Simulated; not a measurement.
# Pt4Sr2, PBEsol with spin-orbit coupling: a self-consistent calculation at fixed positions

Program: an electronic-structure code (development build), plane waves with its own PAW datasets. The cell is a known structure type with other elements put in, at an estimated volume. It was generated, and needn't be a real material.

## Input

Lengths are in Å, energies in eV and positions fractional. Keys for the starting density, mixing and convergence are left out.

```yaml
crystal:
  lattice:
    - [0.0, 3.948823, 3.948823]
    - [3.948823, 0.0, 3.948823]
    - [3.948823, 3.948823, 0.0]
  atoms:
    - { symbol: Pt, position: [0.625, 0.625, 0.625] }
    - { symbol: Pt, position: [0.125, 0.625, 0.625] }
    - { symbol: Pt, position: [0.625, 0.625, 0.125] }
    - { symbol: Pt, position: [0.625, 0.125, 0.625] }
    - { symbol: Sr, position: [0.0, 0.0, 0.0] }
    - { symbol: Sr, position: [0.25, 0.25, 0.25] }
kpoints:
  mp_grid: { grid: [4, 4, 4], shift: [0.0, 0.0, 0.0] }
magnetization:
  noncollinear: true
  spin_orbit: true
scf:
  occupations: { method: fermi_dirac }
hamiltonian:
  pseudopotentials: { kind: paw_fr }
  xc: pbesol
basis:
  ecutwfc: 420
```

## Result

- Free energy: -56661.6339 eV per cell, -9443.6056 eV per atom (its zero depends on the PAW datasets)
- Energy extrapolated to zero smearing: -56661.5914 eV per cell
- Valence electrons: 92
- k-points at the start of the run: 8
- Spin: spinor wavefunctions, with every site's spin moment under 0.01 μB

Electrons near each atom are the smooth valence density's integral over a sphere (radii in Å: Pt 1.40, Sr 1.40). The spheres may overlap, only waves up to 11 Å⁻¹ are summed, and the values aren't ionic charges.

| Atom | Electrons |
|---|---|
| Pt 1 | 16.95 |
| Pt 2 | 16.95 |
| Pt 3 | 16.95 |
| Pt 4 | 16.95 |
| Sr 5 | 8.12 |
| Sr 6 | 8.12 |

Long-wave Fourier components of the smooth valence density, as its integral over the cell times exp(-iG·r), in electrons:

| h k l | d, Å | Re | Im |
|---|---|---|---|
| 0 1 0 | 4.560 | -13.5 | 13.5 |
| 1 0 0 | 4.560 | -13.5 | 13.5 |
| 1 1 1 | 4.560 | -13.5 | -13.5 |
| 0 0 1 | 4.560 | -13.5 | 13.5 |
| 0 1 -1 | 2.792 | 8.27 | 0.00 |
| 1 0 -1 | 2.792 | 8.27 | 0.00 |
| 1 2 1 | 2.792 | 8.27 | 0.00 |
| 1 -1 0 | 2.792 | 8.27 | 0.00 |
| 2 1 1 | 2.792 | 8.27 | 0.00 |
| 1 1 2 | 2.792 | 8.27 | 0.00 |
| 1 2 0 | 2.381 | 15.1 | 15.1 |
| 2 1 0 | 2.381 | 15.1 | 15.1 |
| 0 2 1 | 2.381 | 15.1 | 15.1 |
| 1 1 -1 | 2.381 | 15.1 | -15.1 |

This state isn't known to be the ground state.
